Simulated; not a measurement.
# Ca2Mg4As4, r2SCAN: a self-consistent calculation at fixed positions

Program: an electronic-structure code (development build), plane waves with its own PAW datasets. The cell is disordered. It was generated, and needn't be a real material.

## Input

Lengths are in Å, energies in eV and positions fractional. Keys for the starting density, mixing and convergence are left out.

```yaml
crystal:
  lattice:
    - [6.242064, 0.316554, -0.462834]
    - [-0.764918, 6.075191, -0.589459]
    - [-0.311454, -1.087389, 7.034998]
  atoms:
    - { symbol: Ca, position: [0.321843, 0.192564, 0.277042] }
    - { symbol: Ca, position: [0.135488, 0.712437, 0.871331] }
    - { symbol: Mg, position: [0.655992, 0.839424, 0.956749] }
    - { symbol: Mg, position: [0.622992, 0.046358, 0.616275] }
    - { symbol: Mg, position: [0.889102, 0.773091, 0.331123] }
    - { symbol: Mg, position: [0.914461, 0.281102, 0.990811] }
    - { symbol: As, position: [0.482122, 0.401573, 0.962753] }
    - { symbol: As, position: [0.72533, 0.498978, 0.574304] }
    - { symbol: As, position: [0.337486, 0.706564, 0.322115] }
    - { symbol: As, position: [0.05869, 0.219024, 0.618369] }
kpoints:
  mp_grid: { grid: [3, 3, 3], shift: [0.0, 0.5, 0.5] }
magnetization:
  spin_polarized: false
scf:
  occupations: { method: fermi_dirac, width: 0.0922 }
  lower_state_search: "off"
hamiltonian:
  pseudopotentials: { kind: paw }
  xc: r2scan
basis:
  ecutwfc: 500
```

## Result

- Free energy: -30809.8700 eV per cell, -3080.9870 eV per atom (its zero depends on the PAW datasets)
- Energy extrapolated to zero smearing: -30809.8220 eV per cell
- Valence electrons: 120
- k-points at the start of the run: 14
- Spin: not polarised

Electrons near each atom are the smooth valence density's integral over a sphere (radii in Å: Ca 1.40, Mg 1.40, As 1.40). The spheres may overlap, only waves up to 11 Å⁻¹ are summed, and the values aren't ionic charges.

| Atom | Electrons |
|---|---|
| Ca 1 | 8.41 |
| Ca 2 | 8.37 |
| Mg 3 | 8.85 |
| Mg 4 | 8.81 |
| Mg 5 | 8.73 |
| Mg 6 | 8.81 |
| As 7 | 13.87 |
| As 8 | 13.88 |
| As 9 | 13.90 |
| As 10 | 13.91 |

Long-wave Fourier components of the smooth valence density, as the integral over the cell of the density times exp(-iG·r), in electrons:

| h k l | d, Å | Re | Im |
|---|---|---|---|
| 0 0 1 | 6.844 | -3.99 | 5.15 |
| 1 0 0 | 6.187 | -4.97 | 5.67 |
| 0 1 0 | 5.942 | -11.7 | -2.81 |
| 0 1 -1 | 5.175 | -21.2 | 1.37 |
| 1 0 -1 | 4.961 | 7.69 | -9.80 |
| 1 -1 0 | 4.518 | 6.28 | 4.63 |
| 1 0 1 | 4.291 | -23.3 | 3.19 |
| 1 1 0 | 4.086 | 4.11 | -6.49 |
| 0 1 1 | 4.016 | 11.5 | -2.41 |
| 1 1 -1 | 4.013 | 0.50 | 16.1 |
| 1 -1 1 | 3.927 | -1.74 | 1.62 |
| 1 -1 -1 | 3.631 | 6.89 | 8.25 |
| 0 0 2 | 3.422 | 15.0 | 5.81 |
| 0 1 -2 | 3.351 | 18.5 | -9.08 |

This state isn't known to be the ground state.
